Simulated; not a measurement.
# Si3Y3Zn3, a composed functional: a self-consistent calculation at fixed positions

Program: an electronic-structure code (development build), plane waves with its own PAW datasets. The cell is a known structure type with other elements put in, then strained and with its atoms displaced. It was generated, and needn't be a real material.

## Input

Lengths are in Å, energies in eV and positions fractional. Keys for the starting density, mixing and convergence are left out.

```yaml
crystal:
  lattice:
    - [3.368241, 5.85194, 0.114384]
    - [-3.372241, 5.85425, 0.103122]
    - [0.0069, 0.076944, 4.179846]
  atoms:
    - { symbol: Si, position: [0.331389, 0.327866, 0.491226] }
    - { symbol: Si, position: [0.662243, 0.672626, 0.500894] }
    - { symbol: "Y", position: [0.576189, 0.435291, 0.000586] }
    - { symbol: "Y", position: [0.424113, 0.001183, 0.998115] }
    - { symbol: "Y", position: [0.995334, 0.577674, 0.006714] }
    - { symbol: Si, position: [0.004837, 0.988205, 0.986801] }
    - { symbol: Zn, position: [0.24213, 0.763457, 0.48564] }
    - { symbol: Zn, position: [0.753677, 0.000994, 0.494117] }
    - { symbol: Zn, position: [0.000435, 0.24186, 0.491103] }
kpoints:
  mp_grid: { grid: [3, 3, 4], shift: [0.5, 0.5, 0.0] }
magnetization:
  spin_polarized: false
scf:
  occupations: { method: fermi_dirac }
  lower_state_search: "off"
hamiltonian:
  pseudopotentials: { kind: paw }
  xc: { exchange: r2scan, correlation: pbe }
basis:
  ecutwfc: 500
```

## Result

- Free energy: -23475.2776 eV per cell, -2608.3642 eV per atom (its zero depends on the PAW datasets)
- Energy extrapolated to zero smearing: -23475.2061 eV per cell
- Valence electrons: 81
- k-points at the start of the run: 19
- Spin: not polarised

Electrons near each atom are the smooth valence density's integral over a sphere (radii in Å: Si 1.40, Y 1.40, Zn 1.40). The spheres may overlap, only waves up to 11 Å⁻¹ are summed, and the values aren't ionic charges.

| Atom | Electrons |
|---|---|
| Si 1 | 3.54 |
| Si 2 | 3.60 |
| Y 3 | 8.96 |
| Y 4 | 9.01 |
| Y 5 | 9.00 |
| Si 6 | 3.44 |
| Zn 7 | 11.40 |
| Zn 8 | 11.39 |
| Zn 9 | 11.37 |

Long-wave Fourier components of the smooth valence density, as its integral over the cell times exp(-iG·r), in electrons:

| h k l | d, Å | Re | Im |
|---|---|---|---|
| 1 1 0 | 5.850 | 4.46 | -1.02 |
| 0 1 0 | 5.843 | 5.35 | 0.72 |
| 1 0 0 | 5.839 | 4.68 | 0.09 |
| 0 0 1 | 4.178 | -10.1 | -1.99 |
| 1 1 1 | 3.461 | -11.4 | -0.62 |
| 1 0 1 | 3.432 | -11.8 | -0.54 |
| 0 1 1 | 3.424 | -11.8 | 0.68 |
| 1 2 0 | 3.377 | -10.4 | 7.73 |
| 2 1 0 | 3.375 | -10.8 | -6.82 |
| 0 1 -1 | 3.373 | -12.4 | 0.56 |
| 1 -1 0 | 3.370 | -10.3 | 6.25 |
| 1 0 -1 | 3.364 | -10.7 | 0.82 |
| 1 1 -1 | 3.342 | -11.3 | 0.45 |
| 2 2 0 | 2.925 | 2.78 | -1.51 |

This state isn't known to be the ground state.
